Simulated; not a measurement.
# K2SiF6, LDA: a self-consistent calculation at fixed positions

Program: an electronic-structure code (development build), plane waves with its own PAW datasets. The cell matches entry 9011290 of the Crystallography Open Database, at 1.032 times its volume per atom.

## Input

Lengths are in Å, energies in eV and positions fractional. Keys for the starting density, mixing and convergence are left out.

```yaml
crystal:
  lattice:
    - [0.0, 4.114481, 4.114481]
    - [4.114481, 0.0, 4.114481]
    - [4.114481, 4.114481, 0.0]
  atoms:
    - { symbol: K, position: [0.25, 0.25, 0.25] }
    - { symbol: K, position: [0.75, 0.75, 0.75] }
    - { symbol: Si, position: [0.0, 0.0, 0.0] }
    - { symbol: F, position: [0.7933, 0.2067, 0.2067] }
    - { symbol: F, position: [0.2067, 0.7933, 0.2067] }
    - { symbol: F, position: [0.2067, 0.7933, 0.7933] }
    - { symbol: F, position: [0.7933, 0.2067, 0.7933] }
    - { symbol: F, position: [0.2067, 0.2067, 0.7933] }
    - { symbol: F, position: [0.7933, 0.7933, 0.2067] }
kpoints:
  mp_grid: { grid: [4, 4, 4], shift: [0.0, 0.0, 0.0] }
magnetization:
  spin_polarized: false
scf:
  occupations: { method: fermi_dirac }
  lower_state_search: "off"
hamiltonian:
  pseudopotentials: { kind: paw }
  xc: lda
basis:
  ecutwfc: 420
```

## Result

- Free energy: -8375.7764 eV per cell, -930.6418 eV per atom (its zero depends on the PAW datasets)
- Energy extrapolated to zero smearing: -8375.7764 eV per cell
- Valence electrons: 64
- k-points at the start of the run: 8
- Spin: not polarised

Electrons near each atom are the smooth valence density's integral over a sphere (radii in Å: K 1.40, Si 1.40, F 0.96). The spheres may overlap, only waves up to 11 Å⁻¹ are summed, and the values aren't ionic charges.

| Atom | Electrons |
|---|---|
| K 1 | 7.79 |
| K 2 | 7.79 |
| Si 3 | 7.86 |
| F 4 | 6.77 |
| F 5 | 6.77 |
| F 6 | 6.77 |
| F 7 | 6.77 |
| F 8 | 6.77 |
| F 9 | 6.77 |

Long-wave Fourier components of the smooth valence density, as its integral over the cell times exp(-iG·r), in electrons:

| h k l | d, Å | Re | Im |
|---|---|---|---|
| 0 0 1 | 4.751 | 12.4 | 0.00 |
| 0 1 0 | 4.751 | 12.4 | 0.00 |
| 1 0 0 | 4.751 | 12.4 | 0.00 |
| 1 1 1 | 4.751 | 12.4 | 0.00 |
| 0 1 1 | 4.114 | 3.29 | 0.00 |
| 1 0 1 | 4.114 | 3.29 | 0.00 |
| 1 1 0 | 4.114 | 3.29 | 0.00 |
| 0 1 -1 | 2.909 | 2.92 | 0.00 |
| 1 0 -1 | 2.909 | 2.92 | 0.00 |
| 1 1 2 | 2.909 | 2.92 | 0.00 |
| 1 2 1 | 2.909 | 2.92 | 0.00 |
| 1 -1 0 | 2.909 | 2.92 | 0.00 |
| 2 1 1 | 2.909 | 2.92 | 0.00 |
| 0 1 2 | 2.481 | -1.44 | 0.00 |

This state isn't known to be the ground state.
